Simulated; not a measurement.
# O2Li4Bi4, a composed functional: a self-consistent calculation at fixed positions

Program: an electronic-structure code (development build), plane waves with its own PAW datasets. The cell is a known structure type with other elements put in, at an estimated volume. It was generated, and needn't be a real material.

## Input

Lengths are in Å, energies in eV and positions fractional. Keys for the starting density, mixing and convergence are left out.

```yaml
crystal:
  lattice:
    - [4.99324, 4.337931, 0.0]
    - [4.99324, -4.337931, 0.0]
    - [0.74919, 0.0, -5.399155]
  atoms:
    - { symbol: O, position: [0.392, 0.392, 0.697] }
    - { symbol: O, position: [0.608, 0.608, 0.303] }
    - { symbol: Li, position: [0.854, 0.496, 0.801] }
    - { symbol: Li, position: [0.504, 0.146, 0.199] }
    - { symbol: Li, position: [0.146, 0.504, 0.199] }
    - { symbol: Li, position: [0.496, 0.854, 0.801] }
    - { symbol: Bi, position: [0.2964, 0.7036, 0.5] }
    - { symbol: Bi, position: [0.7036, 0.2964, 0.5] }
    - { symbol: Bi, position: [0.2167, 0.2167, 0.9857] }
    - { symbol: Bi, position: [0.7833, 0.7833, 0.0143] }
kpoints:
  mp_grid: { grid: [2, 2, 2], shift: [0, 0, 0] }
magnetization:
  spin_polarized: false
scf:
  occupations: { method: gaussian, width: 0.0802 }
hamiltonian:
  pseudopotentials: { kind: paw }
  xc: { exchange: pbe, correlation: pbe, exx: { coeff: 0.194 } }
basis:
  ecutwfc: 420
```

## Result

The hybrid ran on the mesh above. Its free energy and density were then corrected to a 3×3×4 mesh, by adding the change that a PBE run showed between the two meshes.

- Free energy: -51536.4857 eV per cell, -5153.6486 eV per atom (its zero depends on the PAW datasets)
- Valence electrons: 84
- k-points at the start of the run: 6
- Spin: not polarised

Electrons near each atom are the smooth valence density's integral over a sphere (radii in Å: O 0.95, Li 1.40, Bi 1.40). The spheres may overlap, only waves up to 11 Å⁻¹ are summed, and the values aren't ionic charges.

| Atom | Electrons |
|---|---|
| O 1 | 5.63 |
| O 2 | 5.63 |
| Li 3 | 3.04 |
| Li 4 | 3.04 |
| Li 5 | 3.04 |
| Li 6 | 3.04 |
| Bi 7 | 12.82 |
| Bi 8 | 12.82 |
| Bi 9 | 12.98 |
| Bi 10 | 12.98 |

Long-wave Fourier components of the smooth valence density, as its integral over the cell times exp(-iG·r), in electrons:

| h k l | d, Å | Re | Im |
|---|---|---|---|
| 0 1 0 | 6.522 | -12.8 | 0.00 |
| 1 0 0 | 6.522 | -12.8 | 0.00 |
| 0 0 1 | 5.399 | -0.39 | 0.00 |
| 1 1 0 | 4.946 | -1.58 | 0.00 |
| 0 1 1 | 4.358 | 17.6 | 0.00 |
| 1 0 1 | 4.358 | 17.6 | 0.00 |
| 1 -1 0 | 4.338 | 8.51 | 0.00 |
| 0 1 -1 | 3.986 | 7.49 | 0.00 |
| 1 0 -1 | 3.986 | 7.49 | 0.00 |
| 1 1 1 | 3.926 | -42.0 | 0.00 |
| 1 1 -1 | 3.420 | -35.0 | 0.00 |
| 1 -1 1 | 3.382 | 27.9 | 0.00 |
| 1 -1 -1 | 3.382 | 27.9 | 0.00 |
| 0 2 0 | 3.261 | -25.3 | 0.00 |

This state isn't known to be the ground state.
